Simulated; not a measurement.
# Br6Hg2Cs2, a composed functional: a self-consistent calculation at fixed positions

Program: an electronic-structure code (development build), plane waves with its own PAW datasets. The cell is a known structure type with other elements put in, then strained and with its atoms displaced. It was generated, and needn't be a real material.

## Input

Lengths are in Å, energies in eV and positions fractional. Keys for the starting density, mixing and convergence are left out.

```yaml
crystal:
  lattice:
    - [3.799476, 6.872973, -0.175682]
    - [-3.847779, 6.900861, -0.099314]
    - [-0.063411, -0.13183, 6.461808]
  atoms:
    - { symbol: Br, position: [0.144135, 0.162197, 0.185334] }
    - { symbol: Br, position: [0.835835, 0.369463, 0.809506] }
    - { symbol: Br, position: [0.655304, 0.168089, 0.223144] }
    - { symbol: Br, position: [0.836895, 0.846407, 0.73455] }
    - { symbol: Br, position: [0.2056, 0.64153, 0.243152] }
    - { symbol: Br, position: [0.369392, 0.830973, 0.778364] }
    - { symbol: Hg, position: [0.018682, 0.009374, 0.982578] }
    - { symbol: Hg, position: [0.054254, 0.011617, 0.50458] }
    - { symbol: Cs, position: [0.347776, 0.360162, 0.748655] }
    - { symbol: Cs, position: [0.701289, 0.659457, 0.218361] }
kpoints:
  mp_grid: { grid: [3, 3, 3], shift: [0.0, 0.0, 0.0] }
magnetization:
  spin_polarized: false
scf:
  occupations: { method: fermi_dirac }
  lower_state_search: "off"
hamiltonian:
  pseudopotentials: { kind: paw }
  xc:
    exchange: { pbe: { weight: 1.0, kappa: 1.275, mu: 0.1223 } }
    correlation: { pbe: { weight: 1.0, beta: 0.088 } }
basis:
  ecutwfc: 420
```

## Result

- Free energy: -54779.4472 eV per cell, -5477.9447 eV per atom (its zero depends on the PAW datasets)
- Energy extrapolated to zero smearing: -54779.4454 eV per cell
- Valence electrons: 100
- k-points at the start of the run: 14
- Spin: not polarised

Electrons near each atom are the smooth valence density's integral over a sphere (radii in Å: Br 1.40, Hg 1.40, Cs 1.40). The spheres may overlap, only waves up to 11 Å⁻¹ are summed, and the values aren't ionic charges.

| Atom | Electrons |
|---|---|
| Br 1 | 6.29 |
| Br 2 | 6.10 |
| Br 3 | 6.03 |
| Br 4 | 6.01 |
| Br 5 | 6.03 |
| Br 6 | 6.08 |
| Hg 7 | 18.70 |
| Hg 8 | 18.38 |
| Cs 9 | 6.69 |
| Cs 10 | 6.70 |

Long-wave Fourier components of the smooth valence density, as its integral over the cell times exp(-iG·r), in electrons:

| h k l | d, Å | Re | Im |
|---|---|---|---|
| 1 1 0 | 6.883 | 33.1 | -10.1 |
| 0 1 0 | 6.706 | 32.0 | -1.70 |
| 1 0 0 | 6.662 | 32.5 | -6.62 |
| 0 0 1 | 6.457 | 7.35 | 2.58 |
| 1 1 -1 | 4.807 | 1.29 | -2.61 |
| 1 0 -1 | 4.725 | 0.15 | 3.17 |
| 0 1 -1 | 4.656 | -0.20 | -3.95 |
| 0 1 1 | 4.646 | -0.62 | -0.01 |
| 1 1 1 | 4.617 | 1.02 | 0.37 |
| 1 0 1 | 4.553 | 2.39 | 4.92 |
| 1 2 0 | 3.948 | 28.4 | -12.0 |
| 2 1 0 | 3.921 | 25.4 | -19.8 |
| 1 -1 0 | 3.823 | 29.5 | -3.50 |
| 2 2 0 | 3.441 | 3.78 | -11.3 |

This state isn't known to be the ground state.
